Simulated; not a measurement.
# Ti8O15N, PBE: a self-consistent calculation at fixed positions

Program: an electronic-structure code (development build), plane waves with its own PAW datasets. The cell is a crystal's, with a point defect. It was generated, and needn't be a real material.

## Input

Lengths are in Å, energies in eV and positions fractional. Keys for the starting density, mixing and convergence are left out.

```yaml
crystal:
  lattice:
    - [4.58889204, 4.58889204, 0.0]
    - [-4.58889204, 4.58889204, 0.0]
    - [0.0, 0.0, 5.91967073]
  atoms:
    - { symbol: Ti, position: [0.0, 0.002215058, 0.002825329] }
    - { symbol: Ti, position: [0.0, 0.002215058, 0.497174671] }
    - { symbol: Ti, position: [0.5, 0.5, 0.0] }
    - { symbol: Ti, position: [0.5, 0.5, 0.5] }
    - { symbol: Ti, position: [0.5, 0.0, 0.25] }
    - { symbol: Ti, position: [0.5, 0.0, 0.75] }
    - { symbol: Ti, position: [0.0, 0.5, 0.25] }
    - { symbol: Ti, position: [0.0, 0.49660172, 0.75] }
    - { symbol: O, position: [0.304, 0.0, 0.0] }
    - { symbol: O, position: [0.304, 0.0, 0.5] }
    - { symbol: O, position: [0.804, 0.5, 0.0] }
    - { symbol: O, position: [0.804, 0.5, 0.5] }
    - { symbol: O, position: [0.696, 0.0, 0.0] }
    - { symbol: O, position: [0.696, 0.0, 0.5] }
    - { symbol: O, position: [0.196, 0.5, 0.0] }
    - { symbol: O, position: [0.196, 0.5, 0.5] }
    - { symbol: O, position: [0.5, 0.696, 0.25] }
    - { symbol: O, position: [0.5, 0.696, 0.75] }
    - { symbol: O, position: [0.0, 0.196, 0.25] }
    - { symbol: O, position: [0.0, 0.196, 0.75] }
    - { symbol: O, position: [0.5, 0.304, 0.25] }
    - { symbol: O, position: [0.5, 0.304, 0.75] }
    - { symbol: O, position: [0.0, 0.804, 0.25] }
    - { symbol: "N", position: [0.0, 0.804, 0.75], spin: 1.0 }
kpoints:
  mp_grid: { grid: [3, 3, 3], shift: [0.0, 0.0, 0.5] }
magnetization:
  spin_polarized: true
scf:
  occupations: { method: fermi_dirac, width: 0.0511 }
hamiltonian:
  pseudopotentials: { kind: paw }
  xc: pbe
basis:
  ecutwfc: 420
```

## Result

- Free energy: -28923.0422 eV per cell, -1205.1268 eV per atom (its zero depends on the PAW datasets)
- Energy extrapolated to zero smearing: -28923.0418 eV per cell
- Valence electrons: 191
- k-points at the start of the run: 8
- Spin: collinear
- Total spin moment of the cell: about 1.0 μB

Electrons near each atom are the smooth valence density's integral over a sphere (radii in Å: Ti 1.40, O 0.95, N 1.02). The spheres may overlap, only waves up to 11 Å⁻¹ are summed, and the values aren't ionic charges. The spin moments are the program's own, from other spheres that don't overlap.

| Atom | Electrons | Spin moment, μB |
|---|---|---|
| Ti 1 | 12.00 | -0.01 |
| Ti 2 | 12.00 | -0.01 |
| Ti 3 | 11.93 | 0.00 |
| Ti 4 | 11.93 | 0.00 |
| Ti 5 | 11.93 | 0.00 |
| Ti 6 | 11.93 | 0.00 |
| Ti 7 | 11.93 | 0.00 |
| Ti 8 | 12.00 | -0.01 |
| O 9 | 5.76 | 0.04 |
| O 10 | 5.76 | 0.04 |
| O 11 | 5.76 | 0.03 |
| O 12 | 5.76 | 0.03 |
| O 13 | 5.76 | 0.04 |
| O 14 | 5.76 | 0.04 |
| O 15 | 5.76 | 0.03 |
| O 16 | 5.76 | 0.03 |
| O 17 | 5.77 | 0.01 |
| O 18 | 5.77 | 0.00 |
| O 19 | 5.79 | 0.01 |
| O 20 | 5.77 | 0.01 |
| O 21 | 5.76 | 0.01 |
| O 22 | 5.77 | 0.01 |
| O 23 | 5.77 | 0.01 |
| N 24 | 4.84 | 0.52 |

Long-wave Fourier components of the smooth valence density, as its integral over the cell times exp(-iG·r), in electrons:

| h k l | d, Å | Re | Im |
|---|---|---|---|
| 0 1 0 | 6.490 | -0.35 | -1.48 |
| 1 0 0 | 6.490 | -0.95 | 0.00 |
| 0 0 1 | 5.920 | 0.00 | -1.39 |
| 1 1 0 | 4.589 | -0.32 | -1.43 |
| 1 -1 0 | 4.589 | -0.32 | 1.43 |
| 0 1 1 | 4.373 | 1.22 | -0.69 |
| 0 1 -1 | 4.373 | -1.22 | 0.69 |
| 1 0 1 | 4.373 | 0.00 | -1.35 |
| 1 0 -1 | 4.373 | 0.00 | 1.35 |
| 1 1 1 | 3.627 | 1.17 | -0.65 |
| 1 1 -1 | 3.627 | -1.17 | 0.65 |
| 1 -1 1 | 3.627 | -1.17 | -0.65 |
| 1 -1 -1 | 3.627 | 1.17 | 0.65 |
| 0 2 0 | 3.245 | 69.4 | -0.81 |

This state isn't known to be the ground state.
